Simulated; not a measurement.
# Cs3AlF6, PBE: a self-consistent calculation at fixed positions

Program: an electronic-structure code (development build), plane waves with its own PAW datasets. The cell is strained, with displaced atoms. It was generated, and needn't be a real material.

## Input

Lengths are in Å, energies in eV and positions fractional. Keys for the starting density, mixing and convergence are left out.

```yaml
crystal:
  lattice:
    - [0.026401, 4.671331, 4.769451]
    - [4.807753, -0.007639, 4.803491]
    - [4.869651, 4.767269, -0.069537]
  atoms:
    - { symbol: Cs, position: [0.74935, 0.752405, 0.7145] }
    - { symbol: Cs, position: [0.250082, 0.274014, 0.234376] }
    - { symbol: Cs, position: [0.01255, 0.004793, 0.997481] }
    - { symbol: Al, position: [0.530379, 0.481822, 0.490337] }
    - { symbol: F, position: [0.334049, 0.675009, 0.651195] }
    - { symbol: F, position: [0.657905, 0.311669, 0.717098] }
    - { symbol: F, position: [0.668619, 0.324902, 0.302359] }
    - { symbol: F, position: [0.292523, 0.671814, 0.330611] }
    - { symbol: F, position: [0.740926, 0.670555, 0.303848] }
    - { symbol: F, position: [0.308501, 0.32984, 0.678213] }
kpoints:
  mp_grid: { grid: [4, 3, 3], shift: [0.0, 0.0, 0.5] }
magnetization:
  spin_polarized: false
scf:
  occupations: { method: fermi_dirac }
  lower_state_search: "off"
hamiltonian:
  pseudopotentials: { kind: paw }
  xc: pbe
basis:
  ecutwfc: 420
```

## Result

- Free energy: -22413.2995 eV per cell, -2241.3300 eV per atom (its zero depends on the PAW datasets)
- Energy extrapolated to zero smearing: -22413.2995 eV per cell
- Valence electrons: 72
- k-points at the start of the run: 19
- Spin: not polarised

Electrons near each atom are the smooth valence density's integral over a sphere (radii in Å: Cs 1.40, Al 1.40, F 0.96). The spheres may overlap, only waves up to 11 Å⁻¹ are summed, and the values aren't ionic charges.

| Atom | Electrons |
|---|---|
| Cs 1 | 6.68 |
| Cs 2 | 6.68 |
| Cs 3 | 6.70 |
| Al 4 | 5.33 |
| F 5 | 6.79 |
| F 6 | 6.78 |
| F 7 | 6.78 |
| F 8 | 6.74 |
| F 9 | 6.72 |
| F 10 | 6.76 |

Long-wave Fourier components of the smooth valence density, as its integral over the cell times exp(-iG·r), in electrons:

| h k l | d, Å | Re | Im |
|---|---|---|---|
| 0 0 1 | 5.618 | -12.0 | -0.57 |
| 0 1 0 | 5.522 | -14.4 | -0.53 |
| 1 1 1 | 5.510 | -7.87 | -1.05 |
| 1 0 0 | 5.469 | -10.3 | -0.68 |
| 0 1 1 | 4.825 | 14.3 | -2.42 |
| 1 1 0 | 4.820 | 11.8 | 4.35 |
| 1 0 1 | 4.722 | 12.3 | -1.82 |
| 1 0 -1 | 3.422 | 7.25 | 4.95 |
| 0 1 -1 | 3.410 | 7.87 | -4.91 |
| 1 1 2 | 3.406 | 7.22 | -0.27 |
| 1 2 1 | 3.398 | 8.00 | 0.66 |
| 1 -1 0 | 3.344 | 8.54 | -2.17 |
| 2 1 1 | 3.337 | 4.84 | 2.13 |
| 0 1 2 | 2.930 | 8.03 | 3.71 |

This state isn't known to be the ground state.
